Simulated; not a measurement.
# Pb8Pt2, PBE: a self-consistent calculation at fixed positions

Program: an electronic-structure code (development build), plane waves with its own PAW datasets. The cell is strained, with displaced atoms. It was generated, and needn't be a real material.

## Input

Lengths are in Å, energies in eV and positions fractional. Keys for the starting density, mixing and convergence are left out.

```yaml
crystal:
  lattice:
    - [6.6422, -0.009467, -0.038401]
    - [-0.009467, 6.637085, 0.008437]
    - [-0.034448, 0.007568, 5.927417]
  atoms:
    - { symbol: Pb, position: [0.108216, 0.697725, 0.275676] }
    - { symbol: Pb, position: [0.306009, 0.181626, 0.252966] }
    - { symbol: Pb, position: [0.79592, 0.335002, 0.268818] }
    - { symbol: Pb, position: [0.654147, 0.821445, 0.26174] }
    - { symbol: Pb, position: [0.163515, 0.31253, 0.730439] }
    - { symbol: Pb, position: [0.325805, 0.799463, 0.718182] }
    - { symbol: Pb, position: [0.771684, 0.686281, 0.732712] }
    - { symbol: Pb, position: [0.692836, 0.148712, 0.740408] }
    - { symbol: Pt, position: [0.968418, 0.979044, 0.004467] }
    - { symbol: Pt, position: [0.503242, 0.527037, 0.951812] }
kpoints:
  mp_grid: { grid: [3, 3, 3], shift: [0.5, 0.5, 0.0] }
magnetization:
  spin_polarized: false
scf:
  occupations: { method: cold, width: 0.2821 }
  lower_state_search: "off"
hamiltonian:
  pseudopotentials: { kind: paw }
  xc: pbe
basis:
  ecutwfc: 420
```

## Result

- Free energy: -120296.2816 eV per cell, -12029.6282 eV per atom (its zero depends on the PAW datasets)
- Energy extrapolated to zero smearing: -120296.2661 eV per cell
- Valence electrons: 148
- k-points at the start of the run: 14
- Spin: not polarised

Electrons near each atom are the smooth valence density's integral over a sphere (radii in Å: Pb 1.40, Pt 1.40). The spheres may overlap, only waves up to 11 Å⁻¹ are summed, and the values aren't ionic charges.

| Atom | Electrons |
|---|---|
| Pb 1 | 12.09 |
| Pb 2 | 11.99 |
| Pb 3 | 12.02 |
| Pb 4 | 12.11 |
| Pb 5 | 12.00 |
| Pb 6 | 12.13 |
| Pb 7 | 12.25 |
| Pb 8 | 12.09 |
| Pt 9 | 17.08 |
| Pt 10 | 17.15 |

Long-wave Fourier components of the smooth valence density, as its integral over the cell times exp(-iG·r), in electrons:

| h k l | d, Å | Re | Im |
|---|---|---|---|
| 1 0 0 | 6.642 | -0.39 | 8.29 |
| 0 1 0 | 6.637 | 1.86 | 7.53 |
| 0 0 1 | 5.927 | 20.7 | 4.11 |
| 1 -1 0 | 4.702 | 17.2 | 4.38 |
| 1 1 0 | 4.688 | 10.5 | -1.23 |
| 1 0 -1 | 4.448 | -0.56 | 11.3 |
| 0 1 1 | 4.426 | 0.08 | -1.68 |
| 0 1 -1 | 4.415 | 2.64 | 5.40 |
| 1 0 1 | 4.397 | -0.26 | -3.86 |
| 1 -1 -1 | 3.701 | 40.0 | -1.99 |
| 1 1 -1 | 3.688 | 21.3 | -3.19 |
| 1 -1 1 | 3.666 | 15.0 | 6.83 |
| 1 1 1 | 3.666 | 27.1 | 8.33 |
| 2 0 0 | 3.321 | -14.3 | -5.60 |

This state isn't known to be the ground state.
